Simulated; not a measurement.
# O6Cs2TeMg, r2SCAN: a self-consistent calculation at fixed positions

Program: an electronic-structure code (development build), plane waves with its own PAW datasets. The cell is a known structure type with other elements put in, then strained and with its atoms displaced. It was generated, and needn't be a real material.

## Input

Lengths are in Å, energies in eV and positions fractional. Keys for the starting density, mixing and convergence are left out.

```yaml
crystal:
  lattice:
    - [-0.113595, 4.36455, 4.298682]
    - [4.133536, 0.048537, 4.13655]
    - [4.070531, 4.139413, 0.111542]
  atoms:
    - { symbol: O, position: [0.746407, 0.246404, 0.260315] }
    - { symbol: O, position: [0.246996, 0.751846, 0.275922] }
    - { symbol: O, position: [0.283134, 0.739554, 0.740359] }
    - { symbol: O, position: [0.729022, 0.295885, 0.739877] }
    - { symbol: O, position: [0.271075, 0.236794, 0.754076] }
    - { symbol: O, position: [0.738171, 0.733843, 0.262859] }
    - { symbol: Cs, position: [0.255063, 0.255397, 0.25225] }
    - { symbol: Cs, position: [0.75852, 0.787285, 0.74889] }
    - { symbol: Te, position: [0.492045, 0.527238, 0.477283] }
    - { symbol: Mg, position: [0.003989, 0.002329, 0.008605] }
kpoints:
  mp_grid: { grid: [4, 4, 4], shift: [0.0, 0.5, 0.5] }
magnetization:
  spin_polarized: false
scf:
  occupations: { method: fermi_dirac }
  lower_state_search: "off"
hamiltonian:
  pseudopotentials: { kind: paw }
  xc: r2scan
basis:
  ecutwfc: 500
```

## Result

- Free energy: -23701.0738 eV per cell, -2370.1074 eV per atom (its zero depends on the PAW datasets)
- Energy extrapolated to zero smearing: -23700.9068 eV per cell
- Valence electrons: 80
- k-points at the start of the run: 32
- Spin: not polarised

Electrons near each atom are the smooth valence density's integral over a sphere (radii in Å: O 0.95, Cs 1.40, Te 1.40, Mg 1.40). The spheres may overlap, only waves up to 11 Å⁻¹ are summed, and the values aren't ionic charges.

| Atom | Electrons |
|---|---|
| O 1 | 5.61 |
| O 2 | 5.73 |
| O 3 | 5.64 |
| O 4 | 5.53 |
| O 5 | 5.57 |
| O 6 | 5.70 |
| Cs 7 | 6.78 |
| Cs 8 | 6.78 |
| Te 9 | 14.71 |
| Mg 10 | 9.13 |

Long-wave Fourier components of the smooth valence density, as its integral over the cell times exp(-iG·r), in electrons:

| h k l | d, Å | Re | Im |
|---|---|---|---|
| 1 0 0 | 5.020 | -6.94 | -0.77 |
| 1 1 1 | 4.843 | -6.03 | -0.85 |
| 0 1 0 | 4.769 | -4.43 | 2.02 |
| 0 0 1 | 4.676 | -6.03 | -2.12 |
| 1 0 1 | 4.218 | 19.6 | -0.09 |
| 0 1 1 | 4.156 | 19.7 | -1.64 |
| 1 1 0 | 4.155 | 19.8 | -1.94 |
| 2 1 1 | 3.061 | 13.1 | -2.24 |
| 1 -1 0 | 3.024 | 13.3 | 0.68 |
| 1 0 -1 | 2.953 | 12.9 | 0.83 |
| 1 2 1 | 2.924 | 11.8 | -7.03 |
| 1 1 2 | 2.901 | 12.4 | 0.99 |
| 0 1 -1 | 2.869 | 12.2 | -3.18 |
| 2 0 1 | 2.617 | -2.25 | -1.90 |

This state isn't known to be the ground state.
